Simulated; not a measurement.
# LuAl8Fe4, r2SCAN +U: a self-consistent calculation at fixed positions

Program: an electronic-structure code (development build), plane waves with its own PAW datasets. The cell is a slab in vacuum. It was generated, and needn't be a real material.

## Input

Lengths are in Å, energies in eV and positions fractional. Keys for the starting density, mixing and convergence are left out.

```yaml
crystal:
  lattice:
    - [6.887571, 0.0, 0.0]
    - [1.915947, -4.744815, 0.0]
    - [0.0, 0.0, 22.79478582]
  atoms:
    - { symbol: Lu, position: [0.015385, 0.634898, 0.55920469] }
    - { symbol: Al, position: [0.796639, 0.269136, 0.50278949] }
    - { symbol: Al, position: [0.222627, 0.039705, 0.49774924] }
    - { symbol: Al, position: [0.220422, 0.064496, 0.62019016] }
    - { symbol: Al, position: [0.78302, 0.269246, 0.62710771] }
    - { symbol: Al, position: [0.328974, 0.972731, 0.3728923] }
    - { symbol: Al, position: [0.670264, 0.310629, 0.37646972] }
    - { symbol: Al, position: [0.667441, 0.804649, 0.46529064] }
    - { symbol: Al, position: [0.339649, 0.491892, 0.46142302] }
    - { symbol: Fe, position: [0.999038, 0.39013, 0.42213876] }
    - { symbol: Fe, position: [0.518852, 0.154648, 0.55784762] }
    - { symbol: Fe, position: [0.020928, 0.887326, 0.42068452] }
    - { symbol: Fe, position: [0.49657, 0.673331, 0.55950016] }
kpoints:
  mp_grid: { grid: [3, 4, 1], shift: [0.0, 0.0, 0.0] }
magnetization:
  spin_polarized: false
scf:
  occupations: { method: gaussian, width: 0.147 }
  lower_state_search: "off"
hamiltonian:
  pseudopotentials: { kind: paw }
  xc: r2scan
  hubbard:
    projectors: all-electron-ortho-atomic
    sites: [{ species: Fe, l: d, u_eff: 5.36 }]
efield:
  axis: 3
  dipole_correction: true
basis:
  ecutwfc: 500
```

## Result

- Free energy: -36985.1998 eV per cell, -2845.0154 eV per atom (its zero depends on the PAW datasets)
- Energy extrapolated to zero smearing: -36985.1758 eV per cell
- Valence electrons: 113
- k-points at the start of the run: 7
- Spin: not polarised

Electrons near each atom are the smooth valence density's integral over a sphere (radii in Å: Lu 1.40, Al 1.40, Fe 1.40). The spheres may overlap, only waves up to 11 Å⁻¹ are summed, and the values aren't ionic charges.

| Atom | Electrons |
|---|---|
| Lu 1 | 22.73 |
| Al 2 | 2.24 |
| Al 3 | 2.28 |
| Al 4 | 1.89 |
| Al 5 | 1.79 |
| Al 6 | 1.75 |
| Al 7 | 1.72 |
| Al 8 | 2.02 |
| Al 9 | 2.06 |
| Fe 10 | 15.64 |
| Fe 11 | 15.58 |
| Fe 12 | 15.63 |
| Fe 13 | 15.64 |

Eigenvalues of the Hubbard occupation matrices (for one spin):

- Fe 10 3d: 0.07 0.67 0.88 0.91 0.94
- Fe 11 3d: 0.08 0.61 0.90 0.91 0.95
- Fe 12 3d: 0.06 0.69 0.88 0.92 0.94
- Fe 13 3d: 0.06 0.74 0.85 0.89 0.94

Long-wave Fourier components of the smooth valence density, as its integral over the cell times exp(-iG·r), in electrons:

| h k l | d, Å | Re | Im |
|---|---|---|---|
| 0 0 1 | 22.795 | -101 | 4.02 |
| 0 0 2 | 11.397 | 68.3 | -8.96 |
| 0 0 3 | 7.598 | -28.3 | 15.0 |
| 1 0 0 | 6.387 | 20.1 | -2.66 |
| 1 0 1 | 6.150 | -18.1 | -11.6 |
| 1 0 -1 | 6.150 | -16.5 | 16.4 |
| 0 0 4 | 5.699 | -8.05 | -21.3 |
| 1 0 2 | 5.572 | 10.8 | 23.7 |
| 1 0 -2 | 5.572 | 8.56 | -26.8 |
| 1 0 3 | 4.889 | -0.46 | -30.8 |
| 1 0 -3 | 4.889 | 1.74 | 31.6 |
| 1 1 0 | 4.755 | -8.37 | 11.3 |
| 0 1 0 | 4.745 | -10.2 | 12.9 |
| 1 1 1 | 4.655 | 2.39 | -15.7 |

This state isn't known to be the ground state.
